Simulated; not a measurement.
# Ga4Cl7BrH4, PBE: a self-consistent calculation at fixed positions

Program: an electronic-structure code (development build), plane waves with its own PAW datasets. The cell is a crystal's, with a point defect. It was generated, and needn't be a real material.

## Input

Lengths are in Å, energies in eV and positions fractional. Keys for the starting density, mixing and convergence are left out.

```yaml
crystal:
  lattice:
    - [6.310809, 0.001109, 0.014887]
    - [3.154337, -6.012482, -0.035834]
    - [0.594272, -0.071558, -10.027935]
  atoms:
    - { symbol: Ga, position: [0.329678, 0.740307, 0.401643] }
    - { symbol: Ga, position: [0.937937, 0.73524, 0.076645] }
    - { symbol: Ga, position: [0.665525, 0.269752, 0.580311] }
    - { symbol: Ga, position: [0.061377, 0.271606, 0.92351] }
    - { symbol: Cl, position: [0.971582, 0.778291, 0.416906] }
    - { symbol: Cl, position: [0.286463, 0.773529, 0.082823] }
    - { symbol: Cl, position: [0.031559, 0.234056, 0.582572] }
    - { symbol: Cl, position: [0.746602, 0.213241, 0.920383] }
    - { symbol: Cl, position: [0.44277, 0.640273, 0.639953] }
    - { symbol: Cl, position: [0.933843, 0.645283, 0.856868] }
    - { symbol: Br, position: [0.554981, 0.379117, 0.350201] }
    - { symbol: Cl, position: [0.065618, 0.366575, 0.132659] }
    - { symbol: H, position: [0.413959, 0.875478, 0.373145] }
    - { symbol: H, position: [0.704838, 0.877457, 0.125665] }
    - { symbol: H, position: [0.579476, 0.124526, 0.632089] }
    - { symbol: H, position: [0.305581, 0.118806, 0.871492] }
kpoints:
  mp_grid: { grid: [3, 3, 2], shift: [0.5, 0.0, 0.0] }
magnetization:
  spin_polarized: false
scf:
  occupations: { method: fermi_dirac }
  lower_state_search: "off"
hamiltonian:
  pseudopotentials: { kind: paw }
  xc: pbe
basis:
  ecutwfc: 420
```

## Result

- Free energy: -25544.9275 eV per cell, -1596.5580 eV per atom (its zero depends on the PAW datasets)
- Energy extrapolated to zero smearing: -25544.9275 eV per cell
- Valence electrons: 112
- k-points at the start of the run: 10
- Spin: not polarised

Electrons near each atom are the smooth valence density's integral over a sphere (radii in Å: Ga 1.40, Cl 1.28, Br 1.40, H 0.66). The spheres may overlap, only waves up to 11 Å⁻¹ are summed, and the values aren't ionic charges.

| Atom | Electrons |
|---|---|
| Ga 1 | 12.65 |
| Ga 2 | 12.30 |
| Ga 3 | 12.38 |
| Ga 4 | 12.38 |
| Cl 5 | 6.26 |
| Cl 6 | 6.18 |
| Cl 7 | 6.23 |
| Cl 8 | 6.23 |
| Cl 9 | 6.23 |
| Cl 10 | 6.24 |
| Br 11 | 6.21 |
| Cl 12 | 6.29 |
| H 13 | 0.86 |
| H 14 | 0.74 |
| H 15 | 0.74 |
| H 16 | 0.69 |

Long-wave Fourier components of the smooth valence density, as its integral over the cell times exp(-iG·r), in electrons:

| h k l | d, Å | Re | Im |
|---|---|---|---|
| 0 0 1 | 10.028 | 1.57 | -1.09 |
| 0 1 0 | 6.013 | -13.6 | 1.18 |
| 1 0 0 | 5.584 | 17.5 | -0.33 |
| 1 1 0 | 5.578 | 17.8 | -1.15 |
| 0 1 1 | 5.190 | 21.8 | -0.04 |
| 0 1 -1 | 5.125 | -21.9 | 0.14 |
| 0 0 2 | 5.014 | 28.9 | 0.32 |
| 1 1 1 | 4.997 | -22.2 | -1.18 |
| 1 0 1 | 4.972 | 19.2 | 1.00 |
| 1 0 -1 | 4.790 | 39.6 | -0.86 |
| 1 1 -1 | 4.761 | -36.1 | 1.80 |
| 0 1 2 | 3.878 | -0.96 | -1.32 |
| 1 1 2 | 3.839 | 12.3 | 0.90 |
| 0 1 -2 | 3.824 | 4.06 | -3.59 |

This state isn't known to be the ground state.
